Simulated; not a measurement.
# SrCuO2, a composed functional: a self-consistent calculation at fixed positions

Program: an electronic-structure code (development build), plane waves with its own PAW datasets. The cell is a known structure type with other elements put in, at an estimated volume. It was generated, and needn't be a real material.

## Input

Lengths are in Å, energies in eV and positions fractional. Keys for the starting density, mixing and convergence are left out.

```yaml
crystal:
  lattice:
    - [4.083404, 0.0, 0.0]
    - [0.0, 4.083404, 0.0]
    - [0.0, 0.0, 3.5552]
  atoms:
    - { symbol: Sr, position: [0.5, 0.5, 0.5], spin: 0.0 }
    - { symbol: Cu, position: [0.0, 0.0, 0.0], spin: 1.0 }
    - { symbol: O, position: [0.5, 0.0, 0.0], spin: 0.0 }
    - { symbol: O, position: [0.0, 0.5, 0.0], spin: 0.0 }
kpoints:
  mp_grid: { grid: [5, 5, 5], shift: [0, 0, 0] }
magnetization:
  spin_polarized: true
scf:
  occupations: { method: fermi_dirac }
hamiltonian:
  pseudopotentials: { kind: paw }
  xc: { preset: r2scan0, exx: 0.345 }
basis:
  ecutwfc: 500
```

## Result

- Free energy: -11321.4117 eV per cell, -2830.3529 eV per atom (its zero depends on the PAW datasets)
- Energy extrapolated to zero smearing: -11321.4117 eV per cell
- Valence electrons: 41
- k-points at the start of the run: 18
- Spin: collinear
- Total spin moment of the cell: about 1.0 μB

Electrons near each atom are the smooth valence density's integral over a sphere (radii in Å: Sr 1.40, Cu 1.40, O 0.95). The spheres may overlap, only waves up to 11 Å⁻¹ are summed, and the values aren't ionic charges. The spin moments are the program's own, from other spheres that don't overlap.

| Atom | Electrons | Spin moment, μB |
|---|---|---|
| Sr 1 | 8.01 | 0.00 |
| Cu 2 | 18.48 | 0.82 |
| O 3 | 5.69 | 0.11 |
| O 4 | 5.69 | 0.11 |

Long-wave Fourier components of the smooth valence density, as its integral over the cell times exp(-iG·r), in electrons:

| h k l | d, Å | Re | Im |
|---|---|---|---|
| 0 1 0 | 4.083 | 9.69 | 0.00 |
| 1 0 0 | 4.083 | 9.69 | 0.00 |
| 0 0 1 | 3.555 | 20.0 | 0.00 |
| 1 1 0 | 2.887 | 9.59 | 0.00 |
| 1 -1 0 | 2.887 | 9.59 | 0.00 |
| 0 1 1 | 2.681 | 17.7 | 0.00 |
| 0 1 -1 | 2.681 | 17.7 | 0.00 |
| 1 0 1 | 2.681 | 17.7 | 0.00 |
| 1 0 -1 | 2.681 | 17.7 | 0.00 |
| 1 1 1 | 2.241 | 2.37 | 0.00 |
| 1 1 -1 | 2.241 | 2.37 | 0.00 |
| 1 -1 1 | 2.241 | 2.37 | 0.00 |
| 1 -1 -1 | 2.241 | 2.37 | 0.00 |
| 0 2 0 | 2.042 | 20.3 | 0.00 |

This state isn't known to be the ground state.
